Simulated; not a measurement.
# Cs2InNaF6, PBE: a self-consistent calculation at fixed positions

Program: an electronic-structure code (development build), plane waves with its own PAW datasets. The cell is a slab in vacuum. It was generated, and needn't be a real material.

## Input

Lengths are in Å, energies in eV and positions fractional. Keys for the starting density, mixing and convergence are left out.

```yaml
crystal:
  lattice:
    - [6.068542, 0.0, 0.0]
    - [-3.21985, 5.318375, 0.0]
    - [0.0, 0.0, 20.62061965]
  atoms:
    - { symbol: Cs, position: [0.45662, 0.550957, 0.58779124] }
    - { symbol: Cs, position: [0.130102, 0.890426, 0.47380213] }
    - { symbol: In, position: [0.803091, 0.233492, 0.53147147] }
    - { symbol: Na, position: [0.452599, 0.53294, 0.41220876] }
    - { symbol: F, position: [0.109556, 0.36526, 0.47493536] }
    - { symbol: F, position: [0.956305, 0.530097, 0.57963586] }
    - { symbol: F, position: [0.489691, 0.071864, 0.58209215] }
    - { symbol: F, position: [0.642295, 0.917859, 0.47422262] }
    - { symbol: F, position: [0.94953, 0.07455, 0.58166522] }
    - { symbol: F, position: [0.650523, 0.370309, 0.47773262] }
kpoints:
  mp_grid: { grid: [4, 4, 1], shift: [0.5, 0.5, 0.0] }
magnetization:
  spin_polarized: false
scf:
  occupations: { method: cold, width: 0.0527 }
  lower_state_search: "off"
hamiltonian:
  pseudopotentials: { kind: paw }
  xc: pbe
efield:
  axis: 3
  dipole_correction: true
basis:
  ecutwfc: 420
```

## Result

- Free energy: -23282.7207 eV per cell, -2328.2721 eV per atom (its zero depends on the PAW datasets)
- Energy extrapolated to zero smearing: -23282.7207 eV per cell
- Valence electrons: 82
- k-points at the start of the run: 8
- Spin: not polarised

Electrons near each atom are the smooth valence density's integral over a sphere (radii in Å: Cs 1.40, In 1.40, Na 1.40, F 0.96). The spheres may overlap, only waves up to 11 Å⁻¹ are summed, and the values aren't ionic charges.

| Atom | Electrons |
|---|---|
| Cs 1 | 6.71 |
| Cs 2 | 6.70 |
| In 3 | 12.71 |
| Na 4 | 8.25 |
| F 5 | 6.76 |
| F 6 | 6.79 |
| F 7 | 6.75 |
| F 8 | 6.73 |
| F 9 | 6.75 |
| F 10 | 6.78 |

Long-wave Fourier components of the smooth valence density, as its integral over the cell times exp(-iG·r), in electrons:

| h k l | d, Å | Re | Im |
|---|---|---|---|
| 0 0 1 | 20.621 | -75.3 | 8.27 |
| 0 0 2 | 10.310 | 57.3 | -13.3 |
| 0 0 3 | 6.873 | -33.6 | 13.1 |
| 1 -1 0 | 5.349 | -6.80 | 10.6 |
| 0 1 0 | 5.318 | -5.26 | -14.1 |
| 1 0 0 | 5.191 | -2.49 | 11.2 |
| 1 -1 1 | 5.178 | 7.74 | -15.4 |
| 1 -1 -1 | 5.178 | 7.06 | -3.80 |
| 0 0 4 | 5.155 | 11.0 | -8.18 |
| 0 1 1 | 5.150 | 7.95 | 17.3 |
| 0 1 -1 | 5.150 | 0.31 | 10.2 |
| 1 0 1 | 5.034 | -2.23 | -6.97 |
| 1 0 -1 | 5.034 | 5.05 | -15.3 |
| 1 -1 2 | 4.748 | -9.50 | 17.4 |

This state isn't known to be the ground state.
